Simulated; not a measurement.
# Zn2Ag2F5, PBE: a self-consistent calculation at fixed positions

Program: an electronic-structure code (development build), plane waves with its own PAW datasets. The cell is a crystal's, with a point defect. It was generated, and needn't be a real material.

## Input

Lengths are in Å, energies in eV and positions fractional. Keys for the starting density, mixing and convergence are left out.

```yaml
crystal:
  lattice:
    - [7.899645, 0.035548, 0.010078]
    - [0.017774, 3.952065, 0.025293]
    - [0.005039, 0.025293, 3.960796]
  atoms:
    - { symbol: Zn, position: [0.233406, 0.535038, 0.508467] }
    - { symbol: Zn, position: [0.732411, 0.500913, 0.458488] }
    - { symbol: Ag, position: [0.990886, 0.978457, 0.002042] }
    - { symbol: Ag, position: [0.507223, 0.996659, 0.985528] }
    - { symbol: F, position: [0.266294, 0.452878, 0.948317] }
    - { symbol: F, position: [0.736013, 0.561492, 0.983998] }
    - { symbol: F, position: [0.994904, 0.4979, 0.509048] }
    - { symbol: F, position: [0.504649, 0.496164, 0.509567] }
    - { symbol: F, position: [0.753129, 0.017311, 0.50134] }
kpoints:
  mp_grid: { grid: [3, 5, 5], shift: [0.5, 0.5, 0.0] }
magnetization:
  spin_polarized: false
scf:
  occupations: { method: gaussian, width: 0.1169 }
  lower_state_search: "off"
hamiltonian:
  pseudopotentials: { kind: paw }
  xc: pbe
basis:
  ecutwfc: 420
```

## Result

- Free energy: -25859.4837 eV per cell, -2873.2760 eV per atom (its zero depends on the PAW datasets)
- Energy extrapolated to zero smearing: -25859.4824 eV per cell
- Valence electrons: 97
- k-points at the start of the run: 38
- Spin: not polarised

Electrons near each atom are the smooth valence density's integral over a sphere (radii in Å: Zn 1.40, Ag 1.40, F 0.96). The spheres may overlap, only waves up to 11 Å⁻¹ are summed, and the values aren't ionic charges.

| Atom | Electrons |
|---|---|
| Zn 1 | 11.67 |
| Zn 2 | 12.18 |
| Ag 3 | 17.74 |
| Ag 4 | 17.74 |
| F 5 | 6.71 |
| F 6 | 6.73 |
| F 7 | 6.71 |
| F 8 | 6.74 |
| F 9 | 6.72 |

Long-wave Fourier components of the smooth valence density, as its integral over the cell times exp(-iG·r), in electrons:

| h k l | d, Å | Re | Im |
|---|---|---|---|
| 1 0 0 | 7.899 | -1.24 | 9.05 |
| 0 0 1 | 3.961 | 4.56 | 2.53 |
| 0 1 0 | 3.952 | -6.85 | 4.08 |
| 2 0 0 | 3.950 | 5.09 | -3.26 |
| 1 1 0 | 3.547 | -0.32 | 8.67 |
| 1 0 1 | 3.544 | 2.84 | -5.71 |
| 1 0 -1 | 3.537 | -5.08 | -2.90 |
| 1 -1 0 | 3.522 | 2.58 | 4.99 |
| 0 1 1 | 2.815 | 35.6 | 1.31 |
| 2 1 0 | 2.806 | 34.4 | 3.70 |
| 2 0 1 | 2.800 | 23.6 | 4.49 |
| 2 0 -1 | 2.793 | 24.6 | 2.57 |
| 2 -1 0 | 2.781 | 32.4 | 3.66 |
| 0 1 -1 | 2.780 | 34.8 | 1.41 |

This state isn't known to be the ground state.
